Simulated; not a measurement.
# O6Mn4Rb4, PBE +U: a self-consistent calculation at fixed positions

Program: an electronic-structure code (development build), plane waves with its own PAW datasets. The cell is a known structure type with other elements put in, at an estimated volume. It was generated, and needn't be a real material.

## Input

Lengths are in Å, energies in eV and positions fractional. Keys for the starting density, mixing and convergence are left out.

```yaml
crystal:
  lattice:
    - [2.87491785, 4.97950278, 0.0]
    - [-5.7498357, 9.95900555, 0.0]
    - [0.0, -3.31966585, 4.75563198]
  atoms:
    - { symbol: O, position: [0.0, 0.0, 0.5] }
    - { symbol: O, position: [0.0, 0.5, 0.5] }
    - { symbol: O, position: [0.5, 0.0, 0.5] }
    - { symbol: O, position: [0.5, 0.5, 0.5] }
    - { symbol: O, position: [0.0, 0.25, 0.5] }
    - { symbol: O, position: [0.0, 0.75, 0.5] }
    - { symbol: Mn, position: [0.2351, 0.11755, 0.7053] }
    - { symbol: Mn, position: [0.2351, 0.61755, 0.7053] }
    - { symbol: Mn, position: [0.7649, 0.38245, 0.2947] }
    - { symbol: Mn, position: [0.7649, 0.88245, 0.2947] }
    - { symbol: Rb, position: [0.0, 0.0, 0.0] }
    - { symbol: Rb, position: [0.0, 0.5, 0.0] }
    - { symbol: Rb, position: [0.5, 0.25, 0.5] }
    - { symbol: Rb, position: [0.5, 0.75, 0.5] }
kpoints:
  mp_grid: { grid: [4, 2, 4], shift: [0.0, 0.5, 0.5] }
magnetization:
  spin_polarized: true
scf:
  occupations: { method: fermi_dirac }
hamiltonian:
  pseudopotentials: { kind: paw }
  xc: pbe
  hubbard:
    projectors: all-electron-ortho-atomic
    sites: [{ species: Mn, l: d, u_eff: 4.18 }]
basis:
  ecutwfc: 420
```

## Result

- Free energy: -32063.1345 eV per cell, -2290.2239 eV per atom (its zero depends on the PAW datasets)
- Energy extrapolated to zero smearing: -32063.0755 eV per cell
- Valence electrons: 132
- k-points at the start of the run: 16 (the crystal's symmetry wasn't imposed)
- Spin: collinear
- Total spin moment of the cell: about 0.0 μB

Electrons near each atom are the smooth valence density's integral over a sphere (radii in Å: O 0.95, Mn 1.40, Rb 1.40). The spheres may overlap, only waves up to 11 Å⁻¹ are summed, and the values aren't ionic charges. The spin moments are the program's own, from other spheres that don't overlap.

| Atom | Electrons | Spin moment, μB |
|---|---|---|
| O 1 | 5.67 | -0.03 |
| O 2 | 5.67 | 0.03 |
| O 3 | 5.67 | -0.03 |
| O 4 | 5.67 | 0.03 |
| O 5 | 5.68 | 0.00 |
| O 6 | 5.68 | 0.00 |
| Mn 7 | 14.62 | 3.67 |
| Mn 8 | 14.62 | -3.67 |
| Mn 9 | 14.62 | -3.67 |
| Mn 10 | 14.62 | 3.67 |
| Rb 11 | 7.52 | 0.01 |
| Rb 12 | 7.52 | -0.01 |
| Rb 13 | 7.52 | 0.00 |
| Rb 14 | 7.52 | 0.00 |

Long-wave Fourier components of the smooth valence density, as its integral over the cell times exp(-iG·r), in electrons:

| h k l | d, Å | Re | Im |
|---|---|---|---|
| 0 0 1 | 4.756 | -47.7 | 0.00 |
| 1 0 0 | 4.701 | 15.9 | 0.00 |
| 0 2 0 | 4.701 | 15.9 | 0.00 |
| 1 2 -1 | 4.701 | 15.9 | 0.00 |
| 1 2 0 | 4.083 | -34.4 | 0.00 |
| 1 0 -1 | 4.083 | -34.4 | 0.00 |
| 0 2 -1 | 4.083 | -34.2 | 0.00 |
| 1 0 1 | 2.900 | 44.7 | 0.00 |
| 0 2 1 | 2.900 | 44.8 | 0.00 |
| 1 2 -2 | 2.900 | 44.7 | 0.00 |
| 1 -2 0 | 2.875 | 46.9 | 0.00 |
| 2 2 -1 | 2.875 | 46.9 | 0.00 |
| 1 4 -1 | 2.875 | 46.9 | 0.00 |
| 1 2 1 | 2.476 | 23.9 | 0.00 |

This state isn't known to be the ground state.
